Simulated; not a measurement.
# Sm2Ni10, PBE: a self-consistent calculation at fixed positions

Program: an electronic-structure code (development build), plane waves with its own PAW datasets. The cell matches entry 1538971 of the Crystallography Open Database, at 1.004 times its volume per atom.

## Input

Lengths are in Å, energies in eV and positions fractional. Keys for the starting density, mixing and convergence are left out.

```yaml
crystal:
  lattice:
    - [4.93341458, 0.0, 0.0]
    - [-2.46670729, 4.27246122, 0.0]
    - [0.0, 0.0, 7.97198134]
  atoms:
    - { symbol: Sm, position: [0.0, 0.0, 0.0], spin: 5.0 }
    - { symbol: Sm, position: [0.0, 0.0, 0.5], spin: 5.0 }
    - { symbol: Ni, position: [0.3333, 0.6667, 0.0], spin: 2.0 }
    - { symbol: Ni, position: [0.3333, 0.6667, 0.5], spin: 2.0 }
    - { symbol: Ni, position: [0.6666, 0.3333, 0.0], spin: 2.0 }
    - { symbol: Ni, position: [0.6666, 0.3333, 0.5], spin: 2.0 }
    - { symbol: Ni, position: [0.5, 0.0, 0.25], spin: 2.0 }
    - { symbol: Ni, position: [0.5, 0.0, 0.75], spin: 2.0 }
    - { symbol: Ni, position: [0.5, 0.5, 0.25], spin: 2.0 }
    - { symbol: Ni, position: [0.5, 0.5, 0.75], spin: 2.0 }
    - { symbol: Ni, position: [0.0, 0.5, 0.25], spin: 2.0 }
    - { symbol: Ni, position: [0.0, 0.5, 0.75], spin: 2.0 }
kpoints:
  mp_grid: { grid: [4, 4, 3], shift: [0.0, 0.0, 0.5] }
magnetization:
  spin_polarized: true
scf:
  occupations: { method: fermi_dirac }
hamiltonian:
  pseudopotentials: { kind: paw }
  xc: pbe
basis:
  ecutwfc: 420
```

## Result

- Free energy: -74889.0895 eV per cell, -6240.7575 eV per atom (its zero depends on the PAW datasets)
- Energy extrapolated to zero smearing: -74888.6738 eV per cell
- Valence electrons: 212
- k-points at the start of the run: 26 (the crystal's symmetry wasn't imposed)
- Spin: collinear

Electrons near each atom are the smooth valence density's integral over a sphere (radii in Å: Sm 1.40, Ni 1.38). The spheres may overlap, only waves up to 11 Å⁻¹ are summed, and the values aren't ionic charges. The spin moments are the program's own, from other spheres that don't overlap.

| Atom | Electrons | Spin moment, μB |
|---|---|---|
| Sm 1 | 13.81 | 5.38 |
| Sm 2 | 13.81 | 5.38 |
| Ni 3 | 17.87 | -0.45 |
| Ni 4 | 17.87 | -0.45 |
| Ni 5 | 17.87 | -0.45 |
| Ni 6 | 17.87 | -0.45 |
| Ni 7 | 17.85 | -0.47 |
| Ni 8 | 17.85 | -0.47 |
| Ni 9 | 17.85 | -0.47 |
| Ni 10 | 17.85 | -0.47 |
| Ni 11 | 17.85 | -0.47 |
| Ni 12 | 17.85 | -0.47 |

Long-wave Fourier components of the smooth valence density, as its integral over the cell times exp(-iG·r), in electrons:

| h k l | d, Å | Re | Im |
|---|---|---|---|
| 1 0 0 | 4.272 | -39.3 | -0.01 |
| 1 -1 0 | 4.272 | -39.3 | -0.01 |
| 0 1 0 | 4.272 | -39.3 | 0.00 |
| 0 0 2 | 3.986 | -8.42 | 0.00 |
| 1 0 2 | 2.914 | 16.9 | -0.01 |
| 1 0 -2 | 2.914 | 16.9 | -0.01 |
| 1 -1 2 | 2.914 | 16.9 | -0.01 |
| 1 -1 -2 | 2.914 | 16.9 | -0.01 |
| 0 1 2 | 2.914 | 16.9 | 0.00 |
| 0 1 -2 | 2.914 | 16.9 | 0.00 |
| 2 -1 0 | 2.467 | 38.2 | 0.03 |
| 1 1 0 | 2.467 | 38.2 | 0.02 |
| 1 -2 0 | 2.467 | 38.2 | 0.02 |
| 2 0 0 | 2.136 | 55.3 | -0.01 |

This state isn't known to be the ground state. An open f shell has many self-consistent states, and a run often ends in a higher one.
